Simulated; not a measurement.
# Ni2TbP2, PBE: a self-consistent calculation at fixed positions

Program: an electronic-structure code (development build), plane waves with its own PAW datasets. The cell is a known structure type with other elements put in, at an estimated volume. It was generated, and needn't be a real material.

## Input

Lengths are in Å, energies in eV and positions fractional. Keys for the starting density, mixing and convergence are left out.

```yaml
crystal:
  lattice:
    - [0.0, 4.025156, 0.0]
    - [4.025156, 0.0, 0.0]
    - [2.012578, 2.012578, -4.862516]
  atoms:
    - { symbol: Ni, position: [0.75, 0.25, 0.5] }
    - { symbol: Ni, position: [0.25, 0.75, 0.5] }
    - { symbol: Tb, position: [0.0, 0.0, 0.0] }
    - { symbol: P, position: [0.375, 0.375, 0.25] }
    - { symbol: P, position: [0.625, 0.625, 0.75] }
kpoints:
  mp_grid: { grid: [5, 5, 4], shift: [0.5, 0.5, 0.0] }
magnetization:
  spin_polarized: false
scf:
  occupations: { method: fermi_dirac }
  lower_state_search: "off"
hamiltonian:
  pseudopotentials: { kind: paw }
  xc: pbe
basis:
  ecutwfc: 420
```

## Result

- Free energy: -23134.3896 eV per cell, -4626.8779 eV per atom (its zero depends on the PAW datasets)
- Energy extrapolated to zero smearing: -23133.9601 eV per cell
- Valence electrons: 65
- k-points at the start of the run: 33
- Spin: not polarised

Electrons near each atom are the smooth valence density's integral over a sphere (radii in Å: Ni 1.38, Tb 1.40, P 1.39). The spheres may overlap, only waves up to 11 Å⁻¹ are summed, and the values aren't ionic charges.

| Atom | Electrons |
|---|---|
| Ni 1 | 17.79 |
| Ni 2 | 17.79 |
| Tb 3 | 16.85 |
| P 4 | 4.74 |
| P 5 | 4.74 |

Long-wave Fourier components of the smooth valence density, as its integral over the cell times exp(-iG·r), in electrons:

| h k l | d, Å | Re | Im |
|---|---|---|---|
| 0 0 1 | 4.862 | -16.8 | 0.00 |
| 0 1 0 | 3.719 | 9.82 | 0.00 |
| 0 1 1 | 3.719 | 9.82 | 0.00 |
| 1 0 0 | 3.719 | 9.82 | 0.00 |
| 1 0 1 | 3.719 | 9.82 | 0.00 |
| 1 1 1 | 2.846 | -12.3 | 0.00 |
| 1 -1 0 | 2.846 | -12.3 | 0.00 |
| 0 1 2 | 2.525 | 11.6 | 0.00 |
| 0 1 -1 | 2.525 | 11.6 | 0.00 |
| 1 0 2 | 2.525 | 11.6 | 0.00 |
| 1 0 -1 | 2.525 | 11.6 | 0.00 |
| 1 1 0 | 2.456 | 34.1 | 0.00 |
| 1 1 2 | 2.456 | 34.1 | 0.00 |
| 1 -1 1 | 2.456 | 34.1 | 0.00 |

This state isn't known to be the ground state.
